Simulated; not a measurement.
# Zn2TmTl, r2SCAN: a self-consistent calculation at fixed positions

Program: an electronic-structure code (development build), plane waves with its own PAW datasets. The cell is a known structure type with other elements put in, then strained and with its atoms displaced. It was generated, and needn't be a real material.

## Input

Lengths are in Å, energies in eV and positions fractional. Keys for the starting density, mixing and convergence are left out.

```yaml
crystal:
  lattice:
    - [-0.008715, 3.254199, 3.352981]
    - [3.276436, 0.000629, 3.343637]
    - [3.271565, 3.239985, 0.0055]
  atoms:
    - { symbol: Zn, position: [0.278236, 0.259797, 0.237585] }
    - { symbol: Zn, position: [0.712868, 0.766497, 0.820715] }
    - { symbol: Tm, position: [0.545658, 0.445807, 0.542782] }
    - { symbol: Tl, position: [0.044765, 0.025674, 0.947123] }
kpoints:
  mp_grid: { grid: [5, 5, 5], shift: [0.5, 0.0, 0.0] }
magnetization:
  spin_polarized: false
scf:
  occupations: { method: fermi_dirac, width: 0.0959 }
  lower_state_search: standard
hamiltonian:
  pseudopotentials: { kind: paw }
  xc: r2scan
basis:
  ecutwfc: 500
```

## Result

- Free energy: -31031.7254 eV per cell, -7757.9313 eV per atom (its zero depends on the PAW datasets)
- Energy extrapolated to zero smearing: -31031.5942 eV per cell
- Valence electrons: 60
- k-points at the start of the run: 63
- Spin: not polarised

Electrons near each atom are the smooth valence density's integral over a sphere (radii in Å: Zn 1.40, Tm 1.40, Tl 1.40). The spheres may overlap, only waves up to 11 Å⁻¹ are summed, and the values aren't ionic charges.

| Atom | Electrons |
|---|---|
| Zn 1 | 11.45 |
| Zn 2 | 11.51 |
| Tm 3 | 21.13 |
| Tl 4 | 11.56 |

Long-wave Fourier components of the smooth valence density, as its integral over the cell times exp(-iG·r), in electrons:

| h k l | d, Å | Re | Im |
|---|---|---|---|
| 1 0 0 | 3.811 | -12.6 | 2.56 |
| 1 1 1 | 3.797 | -10.2 | 3.19 |
| 0 1 0 | 3.797 | -7.85 | -7.39 |
| 0 0 1 | 3.789 | -4.20 | 6.65 |
| 1 1 0 | 3.345 | 6.15 | -1.40 |
| 0 1 1 | 3.278 | 7.59 | 6.96 |
| 1 0 1 | 3.247 | 4.07 | -5.66 |
| 1 0 -1 | 2.343 | 30.0 | -0.42 |
| 1 2 1 | 2.340 | 31.6 | -4.18 |
| 2 1 1 | 2.335 | 30.2 | -11.3 |
| 0 1 -1 | 2.325 | 29.0 | 6.62 |
| 1 -1 0 | 2.312 | 29.3 | -6.79 |
| 1 1 2 | 2.302 | 28.6 | -10.5 |
| 2 1 0 | 2.012 | -3.76 | 0.06 |

This state isn't known to be the ground state.
